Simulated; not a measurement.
# TiSr2B2O6, PBEsol: a self-consistent calculation at fixed positions

Program: an electronic-structure code (development build), plane waves with its own PAW datasets. The cell is a known structure type with other elements put in, at an estimated volume. It was generated, and needn't be a real material.

## Input

Lengths are in Å, energies in eV and positions fractional. Keys for the starting density, mixing and convergence are left out.

```yaml
crystal:
  lattice:
    - [2.57585119, 4.46150289, 0.0]
    - [-2.57585119, 4.46150289, 0.0]
    - [0.0, -2.97433492, 5.69420535]
  atoms:
    - { symbol: Ti, position: [0.0, 0.0, 0.0] }
    - { symbol: Sr, position: [0.20963, 0.20963, 0.62889] }
    - { symbol: Sr, position: [0.79037, 0.79037, 0.37111] }
    - { symbol: B, position: [0.4033, 0.4034, 0.21] }
    - { symbol: B, position: [0.5967, 0.5966, 0.79] }
    - { symbol: O, position: [0.25359, 0.25359, 0.21267] }
    - { symbol: O, position: [0.70549, 0.25359, 0.21267] }
    - { symbol: O, position: [0.25359, 0.70549, 0.21267] }
    - { symbol: O, position: [0.29451, 0.74641, 0.78733] }
    - { symbol: O, position: [0.74641, 0.74641, 0.78733] }
    - { symbol: O, position: [0.74641, 0.29451, 0.78733] }
kpoints:
  mp_grid: { grid: [4, 4, 3], shift: [0.5, 0.5, 0.5] }
magnetization:
  spin_polarized: false
scf:
  occupations: { method: gaussian, width: 0.2265 }
  lower_state_search: "off"
hamiltonian:
  pseudopotentials: { kind: paw }
  xc: pbesol
basis:
  ecutwfc: 420
```

## Result

- Free energy: -13141.2962 eV per cell, -1194.6633 eV per atom (its zero depends on the PAW datasets)
- Energy extrapolated to zero smearing: -13141.2022 eV per cell
- Valence electrons: 74
- k-points at the start of the run: 24
- Spin: not polarised

Electrons near each atom are the smooth valence density's integral over a sphere (radii in Å: Ti 1.40, Sr 1.40, B 1.15, O 0.95). The spheres may overlap, only waves up to 11 Å⁻¹ are summed, and the values aren't ionic charges.

| Atom | Electrons |
|---|---|
| Ti 1 | 11.64 |
| Sr 2 | 8.06 |
| Sr 3 | 8.06 |
| B 4 | 5.81 |
| B 5 | 5.81 |
| O 6 | 5.90 |
| O 7 | 5.90 |
| O 8 | 5.90 |
| O 9 | 5.90 |
| O 10 | 5.90 |
| O 11 | 5.90 |

Long-wave Fourier components of the smooth valence density, as its integral over the cell times exp(-iG·r), in electrons:

| h k l | d, Å | Re | Im |
|---|---|---|---|
| 0 0 1 | 5.694 | 8.56 | 0.00 |
| 0 1 0 | 4.317 | 5.95 | 0.00 |
| 1 0 0 | 4.317 | 5.95 | 0.00 |
| 1 1 -1 | 4.317 | 5.95 | 0.00 |
| 0 1 -1 | 3.954 | 8.97 | 0.00 |
| 1 0 -1 | 3.954 | 8.97 | 0.00 |
| 1 1 0 | 3.954 | 8.98 | 0.00 |
| 0 1 1 | 3.085 | 0.67 | 0.00 |
| 1 0 1 | 3.085 | 0.67 | 0.00 |
| 1 1 -2 | 3.085 | 0.67 | 0.00 |
| 0 0 2 | 2.847 | -18.8 | 0.00 |
| 0 1 -2 | 2.712 | 22.9 | 0.00 |
| 1 1 1 | 2.712 | 22.9 | 0.00 |
| 1 0 -2 | 2.712 | 22.9 | 0.00 |

This state isn't known to be the ground state.
